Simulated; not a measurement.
# B4W4La2, a composed functional: a self-consistent calculation at fixed positions

Program: an electronic-structure code (development build), plane waves with its own PAW datasets. The cell is a known structure type with other elements put in, at an estimated volume. It was generated, and needn't be a real material.

## Input

Lengths are in Å, energies in eV and positions fractional. Keys for the starting density, mixing and convergence are left out.

```yaml
crystal:
  lattice:
    - [0.0, 3.879116, 0.0]
    - [3.963936, 0.0, 0.0]
    - [1.981968, 1.939558, -9.843869]
  atoms:
    - { symbol: B, position: [0.606, 0.356, 0.288] }
    - { symbol: B, position: [0.394, 0.644, 0.712] }
    - { symbol: W, position: [0.9629, 0.7129, 0.5742] }
    - { symbol: W, position: [0.0371, 0.2871, 0.4258] }
    - { symbol: W, position: [0.4619, 0.2119, 0.5762] }
    - { symbol: W, position: [0.5381, 0.7881, 0.4238] }
    - { symbol: La, position: [0.165, 0.915, 0.17] }
    - { symbol: La, position: [0.835, 0.085, 0.83] }
    - { symbol: B, position: [0.716, 0.466, 0.068] }
    - { symbol: B, position: [0.284, 0.534, 0.932] }
kpoints:
  mp_grid: { grid: [3, 3, 1], shift: [0, 0, 0] }
magnetization:
  spin_polarized: false
scf:
  occupations: { method: gaussian, width: 0.031 }
hamiltonian:
  pseudopotentials: { kind: paw }
  xc:
    exchange: pbe
    correlation: pbe
    exx: [{ coeff: 0.359, omega: 1.158 }, { coeff: 0.139 }]
basis:
  ecutwfc: 420
```

## Result

The hybrid ran on the mesh above. Its free energy and density were then corrected to a 5×5×2 mesh, by adding the change that a PBE run showed between the two meshes.

- Free energy: -54665.5584 eV per cell, -5466.5558 eV per atom (its zero depends on the PAW datasets)
- Valence electrons: 90
- k-points at the start of the run: 5
- Spin: not polarised

Electrons near each atom are the smooth valence density's integral over a sphere (radii in Å: B 1.15, W 1.40, La 1.40). The spheres may overlap, only waves up to 11 Å⁻¹ are summed, and the values aren't ionic charges.

| Atom | Electrons |
|---|---|
| B 1 | 2.81 |
| B 2 | 2.81 |
| W 3 | 13.42 |
| W 4 | 13.42 |
| W 5 | 13.38 |
| W 6 | 13.38 |
| La 7 | 8.29 |
| La 8 | 8.29 |
| B 9 | 2.37 |
| B 10 | 2.37 |

Long-wave Fourier components of the smooth valence density, as its integral over the cell times exp(-iG·r), in electrons:

| h k l | d, Å | Re | Im |
|---|---|---|---|
| 0 0 1 | 9.844 | -33.4 | 0.00 |
| 0 0 2 | 4.922 | 16.7 | 0.00 |
| 0 1 0 | 3.886 | 4.09 | 0.00 |
| 0 1 1 | 3.886 | 4.11 | 0.00 |
| 1 0 0 | 3.806 | 2.12 | 0.00 |
| 1 0 1 | 3.806 | -2.12 | 0.00 |
| 0 1 2 | 3.393 | -0.15 | 0.00 |
| 0 1 -1 | 3.393 | -0.13 | 0.00 |
| 1 0 2 | 3.339 | -5.98 | 0.00 |
| 1 0 -1 | 3.339 | 6.00 | 0.00 |
| 0 0 3 | 3.281 | -11.4 | 0.00 |
| 0 1 3 | 2.793 | -6.67 | 0.00 |
| 0 1 -2 | 2.793 | -6.67 | 0.00 |
| 1 0 3 | 2.763 | -3.86 | 0.00 |

This state isn't known to be the ground state.
